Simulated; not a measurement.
# Mn4O12Ni4, PBE +U: a self-consistent calculation at fixed positions

Program: an electronic-structure code (development build), plane waves with its own PAW datasets. The cell is a known structure type with other elements put in, at an estimated volume. It was generated, and needn't be a real material.

## Input

Lengths are in Å, energies in eV and positions fractional. Keys for the starting density, mixing and convergence are left out.

```yaml
crystal:
  lattice:
    - [2.44802845, 4.240108, 0.0]
    - [-2.44802845, 4.240108, 0.0]
    - [0.0, -5.653478, 9.25741421]
  atoms:
    - { symbol: Mn, position: [0.14183, 0.14183, 0.212745] }
    - { symbol: Mn, position: [0.14183, 0.14183, 0.712745] }
    - { symbol: Mn, position: [0.85817, 0.85817, 0.287255] }
    - { symbol: Mn, position: [0.85817, 0.85817, 0.787255] }
    - { symbol: O, position: [0.44695, 0.71405, 0.11475] }
    - { symbol: O, position: [0.44695, 0.71405, 0.61475] }
    - { symbol: O, position: [0.0685, 0.44695, 0.11475] }
    - { symbol: O, position: [0.0685, 0.44695, 0.61475] }
    - { symbol: O, position: [0.71405, 0.0685, 0.11475] }
    - { symbol: O, position: [0.71405, 0.0685, 0.61475] }
    - { symbol: O, position: [0.55305, 0.28595, 0.38525] }
    - { symbol: O, position: [0.55305, 0.28595, 0.88525] }
    - { symbol: O, position: [0.9315, 0.55305, 0.38525] }
    - { symbol: O, position: [0.9315, 0.55305, 0.88525] }
    - { symbol: O, position: [0.28595, 0.9315, 0.38525] }
    - { symbol: O, position: [0.28595, 0.9315, 0.88525] }
    - { symbol: Ni, position: [0.35471, 0.35471, 0.032065] }
    - { symbol: Ni, position: [0.35471, 0.35471, 0.532065] }
    - { symbol: Ni, position: [0.64529, 0.64529, 0.467935] }
    - { symbol: Ni, position: [0.64529, 0.64529, 0.967935] }
kpoints:
  mp_grid: { grid: [5, 5, 2], shift: [0.5, 0.5, 0.5] }
magnetization:
  spin_polarized: true
scf:
  occupations: { method: fermi_dirac }
hamiltonian:
  pseudopotentials: { kind: paw }
  xc: pbe
  hubbard:
    projectors: all-electron-ortho-atomic
    sites: [{ species: Mn, l: d, u_eff: 3.51 }]
basis:
  ecutwfc: 420
```

## Result

- Free energy: -45748.3601 eV per cell, -2287.4180 eV per atom (its zero depends on the PAW datasets)
- Energy extrapolated to zero smearing: -45748.2450 eV per cell
- Valence electrons: 204
- k-points at the start of the run: 25 (the crystal's symmetry wasn't imposed)
- Spin: collinear

Electrons near each atom are the smooth valence density's integral over a sphere (radii in Å: Mn 1.40, O 0.95, Ni 1.38). The spheres may overlap, only waves up to 11 Å⁻¹ are summed, and the values aren't ionic charges. The spin moments are the program's own, from other spheres that don't overlap.

| Atom | Electrons | Spin moment, μB |
|---|---|---|
| Mn 1 | 14.51 | 3.77 |
| Mn 2 | 14.51 | 3.77 |
| Mn 3 | 14.51 | -3.77 |
| Mn 4 | 14.51 | -3.77 |
| O 5 | 5.72 | -0.03 |
| O 6 | 5.72 | -0.03 |
| O 7 | 5.72 | -0.03 |
| O 8 | 5.72 | -0.03 |
| O 9 | 5.72 | -0.03 |
| O 10 | 5.72 | -0.03 |
| O 11 | 5.72 | 0.03 |
| O 12 | 5.72 | 0.03 |
| O 13 | 5.72 | 0.03 |
| O 14 | 5.72 | 0.03 |
| O 15 | 5.72 | 0.03 |
| O 16 | 5.72 | 0.03 |
| Ni 17 | 19.17 | -0.12 |
| Ni 18 | 19.17 | -0.12 |
| Ni 19 | 19.17 | 0.12 |
| Ni 20 | 19.17 | 0.12 |

Long-wave Fourier components of the smooth valence density, as its integral over the cell times exp(-iG·r), in electrons:

| h k l | d, Å | Re | Im |
|---|---|---|---|
| 0 0 2 | 4.629 | 21.2 | 0.00 |
| 0 1 0 | 4.055 | -12.3 | 0.00 |
| 1 0 0 | 4.055 | -12.3 | 0.00 |
| 1 1 -2 | 4.055 | -12.3 | 0.00 |
| 0 1 -2 | 3.619 | -29.1 | 0.00 |
| 1 0 -2 | 3.619 | -29.1 | 0.00 |
| 1 1 0 | 3.619 | -29.1 | 0.00 |
| 0 1 2 | 2.686 | -75.9 | 0.00 |
| 1 0 2 | 2.686 | -75.9 | 0.00 |
| 1 1 -4 | 2.686 | -75.9 | 0.00 |
| 1 -1 0 | 2.448 | 62.3 | 0.00 |
| 1 2 -2 | 2.448 | 62.3 | 0.00 |
| 2 1 -2 | 2.448 | 62.3 | 0.00 |
| 0 1 -4 | 2.323 | 0.92 | 0.00 |

This state isn't known to be the ground state.
